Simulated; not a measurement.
# O6Cr2, r2SCAN: a self-consistent calculation at fixed positions

Program: an electronic-structure code (development build), plane waves with its own PAW datasets. The cell is strained, with displaced atoms. It was generated, and needn't be a real material.

## Input

Lengths are in Å, energies in eV and positions fractional. Keys for the starting density, mixing and convergence are left out.

```yaml
crystal:
  lattice:
    - [2.35639608, 4.23335168, 0.00551331]
    - [2.3965961, -4.25584998, -0.00956977]
    - [0.00486453, -0.01012296, -5.71432936]
  atoms:
    - { symbol: O, position: [0.14027915, 0.45762455, 0.7477324] }
    - { symbol: O, position: [0.45892049, 0.14308528, 0.25203284] }
    - { symbol: Cr, position: [0.89751546, 0.09989112, 0.74946076], spin: 3.0 }
    - { symbol: Cr, position: [0.09940804, 0.89922832, 0.24962006], spin: 3.0 }
    - { symbol: O, position: [0.88615105, 0.88763445, 0.99768575] }
    - { symbol: O, position: [0.88510439, 0.88759755, 0.50005365] }
    - { symbol: O, position: [0.65433618, 0.20758891, 0.75183641] }
    - { symbol: O, position: [0.20813572, 0.65919925, 0.25230185] }
kpoints:
  mp_grid: { grid: [4, 4, 3], shift: [0.0, 0.0, 0.5] }
magnetization:
  spin_polarized: true
scf:
  occupations: { method: fermi_dirac, width: 0.0308 }
hamiltonian:
  pseudopotentials: { kind: paw }
  xc: r2scan
basis:
  ecutwfc: 500
```

## Result

- Free energy: -10171.2505 eV per cell, -1271.4063 eV per atom (its zero depends on the PAW datasets)
- Energy extrapolated to zero smearing: -10171.2505 eV per cell
- Valence electrons: 64
- k-points at the start of the run: 26
- Spin: collinear, with every site's spin moment under 0.01 μB

Electrons near each atom are the smooth valence density's integral over a sphere (radii in Å: O 0.95, Cr 1.40). The spheres may overlap, only waves up to 11 Å⁻¹ are summed, and the values aren't ionic charges.

| Atom | Electrons |
|---|---|
| O 1 | 5.80 |
| O 2 | 5.80 |
| Cr 3 | 17.25 |
| Cr 4 | 17.21 |
| O 5 | 5.79 |
| O 6 | 5.78 |
| O 7 | 5.79 |
| O 8 | 5.80 |

Long-wave Fourier components of the smooth valence density, as the integral over the cell of the density times exp(-iG·r), in electrons:

| h k l | d, Å | Re | Im |
|---|---|---|---|
| 0 0 1 | 5.714 | -0.18 | 0.09 |
| 1 -1 0 | 4.244 | 2.94 | 0.02 |
| 0 1 0 | 4.164 | 22.1 | 0.76 |
| 1 0 0 | 4.130 | 21.8 | 0.98 |
| 1 -1 -1 | 3.413 | 24.5 | -0.07 |
| 1 -1 1 | 3.402 | -24.3 | -0.19 |
| 0 1 1 | 3.370 | 17.6 | -3.64 |
| 0 1 -1 | 3.360 | -17.5 | 3.61 |
| 1 0 -1 | 3.348 | 17.6 | -3.49 |
| 1 0 1 | 3.347 | -17.6 | 3.74 |
| 0 0 2 | 2.857 | -26.1 | 0.23 |
| 1 -2 0 | 2.442 | 6.09 | -13.2 |
| 2 -1 0 | 2.421 | 5.74 | 13.4 |
| 1 1 0 | 2.376 | 15.4 | 17.3 |

This state isn't known to be the ground state.
